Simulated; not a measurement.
# Ru2As4, PBE: a self-consistent calculation at fixed positions

Program: an electronic-structure code (development build), plane waves with its own PAW datasets. The cell is strained, with displaced atoms. It was generated, and needn't be a real material.

## Input

Lengths are in Å, energies in eV and positions fractional. Keys for the starting density, mixing and convergence are left out.

```yaml
crystal:
  lattice:
    - [5.662843, 0.012742, 0.064267]
    - [0.014515, 6.237507, 0.007055]
    - [0.035148, 0.003387, 3.081513]
  atoms:
    - { symbol: Ru, position: [0.008681, 0.998723, 0.995461] }
    - { symbol: Ru, position: [0.499766, 0.495952, 0.473193] }
    - { symbol: As, position: [0.14905, 0.369241, 0.002259] }
    - { symbol: As, position: [0.833964, 0.626689, 0.98898] }
    - { symbol: As, position: [0.661064, 0.123825, 0.508494] }
    - { symbol: As, position: [0.338464, 0.868679, 0.49391] }
kpoints:
  mp_grid: { grid: [3, 3, 6], shift: [0.0, 0.0, 0.0] }
magnetization:
  spin_polarized: false
scf:
  occupations: { method: fermi_dirac }
  lower_state_search: "off"
hamiltonian:
  pseudopotentials: { kind: paw }
  xc: pbe
basis:
  ecutwfc: 420
```

## Result

- Free energy: -31183.7085 eV per cell, -5197.2847 eV per atom (its zero depends on the PAW datasets)
- Energy extrapolated to zero smearing: -31183.6993 eV per cell
- Valence electrons: 92
- k-points at the start of the run: 28
- Spin: not polarised

Electrons near each atom are the smooth valence density's integral over a sphere (radii in Å: Ru 1.40, As 1.40). The spheres may overlap, only waves up to 11 Å⁻¹ are summed, and the values aren't ionic charges.

| Atom | Electrons |
|---|---|
| Ru 1 | 15.22 |
| Ru 2 | 15.18 |
| As 3 | 14.16 |
| As 4 | 14.17 |
| As 5 | 14.13 |
| As 6 | 14.18 |

Long-wave Fourier components of the smooth valence density, as its integral over the cell times exp(-iG·r), in electrons:

| h k l | d, Å | Re | Im |
|---|---|---|---|
| 0 1 0 | 6.237 | 0.14 | -0.04 |
| 1 0 0 | 5.662 | 0.48 | -0.03 |
| 1 1 0 | 4.202 | 6.77 | -1.66 |
| 1 -1 0 | 4.183 | 6.45 | -0.34 |
| 0 2 0 | 3.119 | 18.2 | 0.59 |
| 0 0 1 | 3.081 | 0.14 | -0.68 |
| 2 0 0 | 2.831 | 2.03 | -1.82 |
| 0 1 1 | 2.765 | -8.49 | 1.30 |
| 0 1 -1 | 2.760 | -8.52 | -1.72 |
| 1 2 0 | 2.737 | 31.3 | 1.19 |
| 1 0 1 | 2.732 | 36.4 | 1.99 |
| 1 -2 0 | 2.727 | -31.5 | 0.08 |
| 1 0 -1 | 2.681 | 38.5 | -1.81 |
| 2 1 0 | 2.582 | -24.1 | -2.34 |

This state isn't known to be the ground state.
